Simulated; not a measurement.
# B2As2, PBE0: a self-consistent calculation at fixed positions

Program: an electronic-structure code (development build), plane waves with its own PAW datasets. The cell is strained, with displaced atoms. It was generated, and needn't be a real material.

## Input

Lengths are in Å, energies in eV and positions fractional. Keys for the starting density, mixing and convergence are left out.

```yaml
crystal:
  lattice:
    - [-2.385861, 0.062291, 2.379112]
    - [2.464311, 0.020664, 2.457562]
    - [-0.041627, 4.583222, 0.082955]
  atoms:
    - { symbol: B, position: [0.998924, 0.980261, 0.008737] }
    - { symbol: B, position: [0.4604, 0.51071, 0.558725] }
    - { symbol: As, position: [0.049749, 0.596501, 0.263092] }
    - { symbol: As, position: [0.482131, 0.991523, 0.730817] }
kpoints:
  mp_grid: { grid: [3, 3, 2], shift: [0, 0, 0] }
magnetization:
  spin_polarized: false
scf:
  occupations: { method: fermi_dirac }
hamiltonian:
  pseudopotentials: { kind: paw }
  xc: pbe0
basis:
  ecutwfc: 420
```

## Result

The hybrid ran on the mesh above. Its free energy and density were then corrected to a 5×5×4 mesh, by adding the change that a PBE run showed between the two meshes.

- Free energy: -10024.2421 eV per cell, -2506.0605 eV per atom (its zero depends on the PAW datasets)
- Valence electrons: 36
- k-points at the start of the run: 10
- Spin: not polarised

Electrons near each atom are the smooth valence density's integral over a sphere (radii in Å: B 1.15, As 1.40). The spheres may overlap, only waves up to 11 Å⁻¹ are summed, and the values aren't ionic charges.

| Atom | Electrons |
|---|---|
| B 1 | 3.18 |
| B 2 | 3.25 |
| As 3 | 14.64 |
| As 4 | 14.80 |

Long-wave Fourier components of the smooth valence density, as its integral over the cell times exp(-iG·r), in electrons:

| h k l | d, Å | Re | Im |
|---|---|---|---|
| 0 0 1 | 4.581 | -2.32 | 0.57 |
| 0 1 0 | 3.480 | 1.89 | 7.14 |
| 1 0 0 | 3.368 | -0.39 | -4.89 |
| 0 1 1 | 2.788 | 6.85 | 16.4 |
| 1 0 1 | 2.763 | 1.05 | -18.3 |
| 0 1 -1 | 2.755 | -2.87 | -17.1 |
| 1 0 -1 | 2.666 | 4.27 | 19.0 |
| 1 -1 0 | 2.424 | -15.0 | -2.85 |
| 1 1 0 | 2.416 | -11.8 | 5.65 |
| 0 0 2 | 2.290 | -14.7 | -1.21 |
| 1 1 1 | 2.169 | 8.77 | -3.06 |
| 1 -1 1 | 2.159 | -0.32 | -0.24 |
| 1 -1 -1 | 2.126 | 3.43 | -0.02 |
| 1 1 -1 | 2.106 | -5.97 | 2.31 |

This state isn't known to be the ground state.
